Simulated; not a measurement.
# Ge3PbCa2Be4, r2SCAN: a self-consistent calculation at fixed positions

Program: an electronic-structure code (development build), plane waves with its own PAW datasets. The cell is a crystal's, with a point defect. It was generated, and needn't be a real material.

## Input

Lengths are in Å, energies in eV and positions fractional. Keys for the starting density, mixing and convergence are left out.

```yaml
crystal:
  lattice:
    - [4.19662, 0.016387, 0.00462]
    - [0.016387, 4.190947, 0.013266]
    - [0.011402, 0.032737, 10.260796]
  atoms:
    - { symbol: Ge, position: [0.22574, 0.246017, 0.377655] }
    - { symbol: Pb, position: [0.753127, 0.771575, 0.631028] }
    - { symbol: Ca, position: [0.263283, 0.255901, 0.748345] }
    - { symbol: Ca, position: [0.780561, 0.757899, 0.260367] }
    - { symbol: Be, position: [0.257293, 0.218309, 0.099661] }
    - { symbol: Be, position: [0.714338, 0.768947, 0.893128] }
    - { symbol: Ge, position: [0.755304, 0.282564, 0.010189] }
    - { symbol: Ge, position: [0.251693, 0.814331, 0.984791] }
    - { symbol: Be, position: [0.710036, 0.229542, 0.504792] }
    - { symbol: Be, position: [0.222706, 0.761314, 0.503668] }
kpoints:
  mp_grid: { grid: [4, 4, 2], shift: [0.5, 0.5, 0.5] }
magnetization:
  spin_polarized: false
scf:
  occupations: { method: methfessel_paxton, width: 0.1044 }
  lower_state_search: "off"
hamiltonian:
  pseudopotentials: { kind: paw }
  xc: r2scan
basis:
  ecutwfc: 500
```

## Result

- Free energy: -28846.4901 eV per cell, -2884.6490 eV per atom (its zero depends on the PAW datasets)
- Energy extrapolated to zero smearing: -28846.4897 eV per cell
- Valence electrons: 84
- k-points at the start of the run: 16
- Spin: not polarised

Electrons near each atom are the smooth valence density's integral over a sphere (radii in Å: Ge 1.40, Pb 1.40, Ca 1.40, Be 1.31). The spheres may overlap, only waves up to 11 Å⁻¹ are summed, and the values aren't ionic charges.

| Atom | Electrons |
|---|---|
| Ge 1 | 13.06 |
| Pb 2 | 12.46 |
| Ca 3 | 8.43 |
| Ca 4 | 8.37 |
| Be 5 | 2.01 |
| Be 6 | 1.99 |
| Ge 7 | 13.10 |
| Ge 8 | 13.19 |
| Be 9 | 1.85 |
| Be 10 | 1.84 |

Long-wave Fourier components of the smooth valence density, as its integral over the cell times exp(-iG·r), in electrons:

| h k l | d, Å | Re | Im |
|---|---|---|---|
| 0 0 1 | 10.261 | 6.76 | 0.89 |
| 0 0 2 | 5.130 | 11.2 | 2.61 |
| 1 0 0 | 4.197 | 2.57 | -1.49 |
| 0 1 0 | 4.191 | 4.47 | -2.22 |
| 0 1 1 | 3.888 | -2.97 | 1.19 |
| 1 0 1 | 3.887 | -2.07 | -2.01 |
| 1 0 -1 | 3.881 | -0.56 | 4.14 |
| 0 1 -1 | 3.871 | 5.11 | -0.15 |
| 0 0 3 | 3.420 | 33.2 | -1.52 |
| 0 1 2 | 3.256 | 14.9 | -1.50 |
| 1 0 2 | 3.252 | 18.8 | 0.55 |
| 1 0 -2 | 3.245 | -19.7 | -2.17 |
| 0 1 -2 | 3.236 | -10.9 | -1.77 |
| 1 1 0 | 2.977 | -9.47 | -4.69 |

This state isn't known to be the ground state.
